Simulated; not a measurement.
# YLu2Si2, a composed functional: a self-consistent calculation at fixed positions

Program: an electronic-structure code (development build), plane waves with its own PAW datasets. The cell is a slab in vacuum. It was generated, and needn't be a real material.

## Input

Lengths are in Å, energies in eV and positions fractional. Keys for the starting density, mixing and convergence are left out.

```yaml
crystal:
  lattice:
    - [6.310424, 0.0, 0.0]
    - [1.496427, 4.249571, 0.0]
    - [0.0, 0.0, 12.403486]
  atoms:
    - { symbol: "Y", position: [0.256756, 0.901854, 0.292481] }
    - { symbol: Lu, position: [0.532253, 0.74608, 0.045471] }
    - { symbol: Lu, position: [0.678285, 0.164059, 0.212252] }
    - { symbol: Si, position: [0.31598, 0.341635, 0.082289] }
    - { symbol: Si, position: [0.900119, 0.569725, 0.174098] }
kpoints:
  mp_grid: { grid: [3, 4, 1], shift: [0.0, 0.0, 0.0] }
magnetization:
  spin_polarized: false
scf:
  occupations: { method: fermi_dirac, width: 0.0176 }
  lower_state_search: "off"
hamiltonian:
  pseudopotentials: { kind: paw }
  xc:
    exchange: { pbe: { weight: 1.0, kappa: 0.93, mu: 0.1732 } }
    correlation: lyp
basis:
  ecutwfc: 420
```

## Result

- Free energy: -34395.2561 eV per cell, -6879.0512 eV per atom (its zero depends on the PAW datasets)
- Energy extrapolated to zero smearing: -34395.2525 eV per cell
- Valence electrons: 69
- k-points at the start of the run: 7
- Spin: not polarised

Electrons near each atom are the smooth valence density's integral over a sphere (radii in Å: Y 1.40, Lu 1.40, Si 1.40). The spheres may overlap, only waves up to 11 Å⁻¹ are summed, and the values aren't ionic charges.

| Atom | Electrons |
|---|---|
| Y 1 | 8.71 |
| Lu 2 | 23.00 |
| Lu 3 | 23.03 |
| Si 4 | 3.37 |
| Si 5 | 3.33 |

Long-wave Fourier components of the smooth valence density, as its integral over the cell times exp(-iG·r), in electrons:

| h k l | d, Å | Re | Im |
|---|---|---|---|
| 0 0 1 | 12.403 | 31.3 | -45.7 |
| 0 0 2 | 6.202 | -9.02 | -23.3 |
| 1 0 0 | 5.952 | -30.6 | 14.9 |
| 1 0 1 | 5.366 | -9.76 | 23.5 |
| 1 0 -1 | 5.366 | -35.0 | -4.94 |
| 1 0 2 | 4.294 | 3.54 | 5.74 |
| 1 0 -2 | 4.294 | -23.6 | -22.6 |
| 0 1 0 | 4.250 | 12.4 | 5.90 |
| 1 1 0 | 4.176 | 7.83 | -7.26 |
| 0 0 3 | 4.135 | 2.81 | 3.06 |
| 0 1 1 | 4.020 | -8.22 | -0.18 |
| 0 1 -1 | 4.020 | 5.80 | 25.6 |
| 1 1 1 | 3.958 | 1.96 | -22.5 |
| 1 1 -1 | 3.958 | -8.90 | -1.20 |

This state isn't known to be the ground state.
